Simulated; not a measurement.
# Pb2Pd2O4, r2SCAN: a self-consistent calculation at fixed positions

Program: an electronic-structure code (development build), plane waves with its own PAW datasets. The cell is strained, with displaced atoms. It was generated, and needn't be a real material.

## Input

Lengths are in Å, energies in eV and positions fractional. Keys for the starting density, mixing and convergence are left out.

```yaml
crystal:
  lattice:
    - [-0.089008, -0.021824, 4.410881]
    - [4.637287, -2.747645, 2.127888]
    - [4.590532, 2.512551, -2.308579]
  atoms:
    - { symbol: Pb, position: [0.022449, 0.748729, 0.255609] }
    - { symbol: Pb, position: [0.958647, 0.254982, 0.764944] }
    - { symbol: Pd, position: [0.503272, 0.009446, 0.512383] }
    - { symbol: Pd, position: [0.548901, 0.484274, 0.97875] }
    - { symbol: O, position: [0.038819, 0.332, 0.365885] }
    - { symbol: O, position: [0.495341, 0.134831, 0.144041] }
    - { symbol: O, position: [0.982196, 0.655253, 0.654378] }
    - { symbol: O, position: [0.482269, 0.849708, 0.836233] }
kpoints:
  mp_grid: { grid: [5, 4, 4], shift: [0.5, 0.5, 0.0] }
magnetization:
  spin_polarized: false
scf:
  occupations: { method: fermi_dirac }
  lower_state_search: "off"
hamiltonian:
  pseudopotentials: { kind: paw }
  xc: r2scan
basis:
  ecutwfc: 500
```

## Result

- Free energy: -40082.7861 eV per cell, -5010.3483 eV per atom (its zero depends on the PAW datasets)
- Energy extrapolated to zero smearing: -40082.7801 eV per cell
- Valence electrons: 88
- k-points at the start of the run: 40
- Spin: not polarised

Electrons near each atom are the smooth valence density's integral over a sphere (radii in Å: Pb 1.40, Pd 1.40, O 0.95). The spheres may overlap, only waves up to 11 Å⁻¹ are summed, and the values aren't ionic charges.

| Atom | Electrons |
|---|---|
| Pb 1 | 12.11 |
| Pb 2 | 12.16 |
| Pd 3 | 18.23 |
| Pd 4 | 17.88 |
| O 5 | 5.83 |
| O 6 | 5.77 |
| O 7 | 5.77 |
| O 8 | 5.83 |

Long-wave Fourier components of the smooth valence density, as the integral over the cell of the density times exp(-iG·r), in electrons:

| h k l | d, Å | Re | Im |
|---|---|---|---|
| 0 1 0 | 4.655 | 0.68 | -2.24 |
| 0 1 1 | 4.606 | -15.0 | -3.21 |
| 0 0 1 | 4.452 | -0.03 | 3.83 |
| 1 0 -1 | 4.040 | -5.12 | 7.20 |
| 1 1 0 | 3.916 | -9.38 | -2.09 |
| 1 1 -1 | 3.390 | 8.21 | -6.30 |
| 1 0 0 | 3.353 | -8.39 | 3.78 |
| 1 -1 -1 | 2.797 | 31.3 | -2.44 |
| 1 2 0 | 2.734 | -34.8 | 2.48 |
| 1 0 -2 | 2.727 | -33.1 | 1.56 |
| 0 2 1 | 2.710 | -0.72 | 4.58 |
| 1 1 1 | 2.632 | 34.5 | -1.96 |
| 0 1 -1 | 2.616 | -17.5 | 0.24 |
| 0 1 2 | 2.591 | 1.45 | -7.98 |

This state isn't known to be the ground state.
